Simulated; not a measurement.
# Co3Ti, PBE: a self-consistent calculation at fixed positions

Program: an electronic-structure code (development build), plane waves with its own PAW datasets. The cell is strained, with displaced atoms. It was generated, and needn't be a real material.

## Input

Lengths are in Å, energies in eV and positions fractional. Keys for the starting density, mixing and convergence are left out.

```yaml
crystal:
  lattice:
    - [3.673071, -3.0e-06, 5.0e-05]
    - [-3.0e-06, 3.673001, -2.7e-05]
    - [5.0e-05, -2.7e-05, 3.67295]
  atoms:
    - { symbol: Co, position: [0.991366, 0.523421, 0.472996] }
    - { symbol: Co, position: [0.495281, 0.989025, 0.475123] }
    - { symbol: Co, position: [0.50294, 0.522179, 0.004689] }
    - { symbol: Ti, position: [0.029874, 0.012336, 0.976095] }
kpoints:
  mp_grid: { grid: [5, 5, 5], shift: [0.0, 0.0, 0.0] }
magnetization:
  spin_polarized: false
scf:
  occupations: { method: fermi_dirac }
  lower_state_search: "off"
hamiltonian:
  pseudopotentials: { kind: paw }
  xc: pbe
basis:
  ecutwfc: 420
```

## Result

- Free energy: -17878.9236 eV per cell, -4469.7309 eV per atom (its zero depends on the PAW datasets)
- Energy extrapolated to zero smearing: -17878.8263 eV per cell
- Valence electrons: 63
- k-points at the start of the run: 63
- Spin: not polarised

Electrons near each atom are the smooth valence density's integral over a sphere (radii in Å: Co 1.39, Ti 1.40). The spheres may overlap, only waves up to 11 Å⁻¹ are summed, and the values aren't ionic charges.

| Atom | Electrons |
|---|---|
| Co 1 | 16.88 |
| Co 2 | 16.90 |
| Co 3 | 16.89 |
| Ti 4 | 11.20 |

Long-wave Fourier components of the smooth valence density, as its integral over the cell times exp(-iG·r), in electrons:

| h k l | d, Å | Re | Im |
|---|---|---|---|
| 1 0 0 | 3.673 | -5.54 | -1.00 |
| 0 1 0 | 3.673 | -5.16 | 4.26 |
| 0 0 1 | 3.673 | -5.12 | -3.64 |
| 1 0 1 | 2.597 | -5.09 | -0.12 |
| 1 -1 0 | 2.597 | -5.08 | -1.19 |
| 1 1 0 | 2.597 | -5.45 | -3.58 |
| 0 1 -1 | 2.597 | -5.82 | -2.78 |
| 1 0 -1 | 2.597 | -5.57 | -2.39 |
| 0 1 1 | 2.597 | -4.75 | 0.09 |
| 1 -1 1 | 2.121 | 34.3 | 5.92 |
| 1 1 1 | 2.121 | 34.6 | 0.84 |
| 1 1 -1 | 2.121 | 34.3 | -6.53 |
| 1 -1 -1 | 2.121 | 34.6 | -1.45 |
| 2 0 0 | 1.837 | 30.3 | -0.39 |

This state isn't known to be the ground state.
